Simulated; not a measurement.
# SDy, a composed functional: a self-consistent calculation at fixed positions

Program: an electronic-structure code (development build), plane waves with its own PAW datasets. The cell is a known structure type with other elements put in, at an estimated volume. It was generated, and needn't be a real material.

## Input

Lengths are in Å, energies in eV and positions fractional. Keys for the starting density, mixing and convergence are left out.

```yaml
crystal:
  lattice:
    - [0.0, 2.795723, 2.795723]
    - [2.795723, 0.0, 2.795723]
    - [2.795723, 2.795723, 0.0]
  atoms:
    - { symbol: S, position: [0.5, 0.5, 0.5] }
    - { symbol: Dy, position: [0.0, 0.0, 0.0] }
kpoints:
  mp_grid: { grid: [3, 3, 3], shift: [0, 0, 0] }
magnetization:
  spin_polarized: false
scf:
  occupations: { method: fermi_dirac }
hamiltonian:
  pseudopotentials: { kind: paw }
  xc: { preset: r2scan0, exx: 0.27 }
basis:
  ecutwfc: 500
```

## Result

The hybrid ran on the mesh above. Its free energy and density were then corrected to a 6×6×6 mesh, by adding the change that an r2SCAN run showed between the two meshes.

- Free energy: -11518.3262 eV per cell, -5759.1631 eV per atom (its zero depends on the PAW datasets)
- Valence electrons: 26
- Spin: not polarised

Electrons near each atom are the smooth valence density's integral over a sphere (radii in Å: S 1.32, Dy 1.40). The spheres may overlap, only waves up to 11 Å⁻¹ are summed, and the values aren't ionic charges.

| Atom | Electrons |
|---|---|
| S 1 | 5.55 |
| Dy 2 | 17.98 |

Long-wave Fourier components of the smooth valence density, as its integral over the cell times exp(-iG·r), in electrons:

| h k l | d, Å | Re | Im |
|---|---|---|---|
| 0 0 1 | 3.228 | 10.4 | 0.00 |
| 0 1 0 | 3.228 | 10.4 | 0.00 |
| 1 0 0 | 3.228 | 10.4 | 0.00 |
| 1 1 1 | 3.228 | 10.4 | 0.00 |
| 0 1 1 | 2.796 | 14.5 | 0.00 |
| 1 0 1 | 2.796 | 14.5 | 0.00 |
| 1 1 0 | 2.796 | 14.6 | 0.00 |
| 1 2 1 | 1.977 | 9.40 | 0.00 |
| 2 1 1 | 1.977 | 9.40 | 0.00 |
| 0 1 -1 | 1.977 | 9.40 | 0.00 |
| 1 0 -1 | 1.977 | 9.40 | 0.00 |
| 1 1 2 | 1.977 | 9.41 | 0.00 |
| 1 -1 0 | 1.977 | 9.41 | 0.00 |
| 0 1 2 | 1.686 | 6.72 | 0.00 |

A later search on this cell and these settings reached a state 96 meV per atom lower, so the state above isn't the ground state.
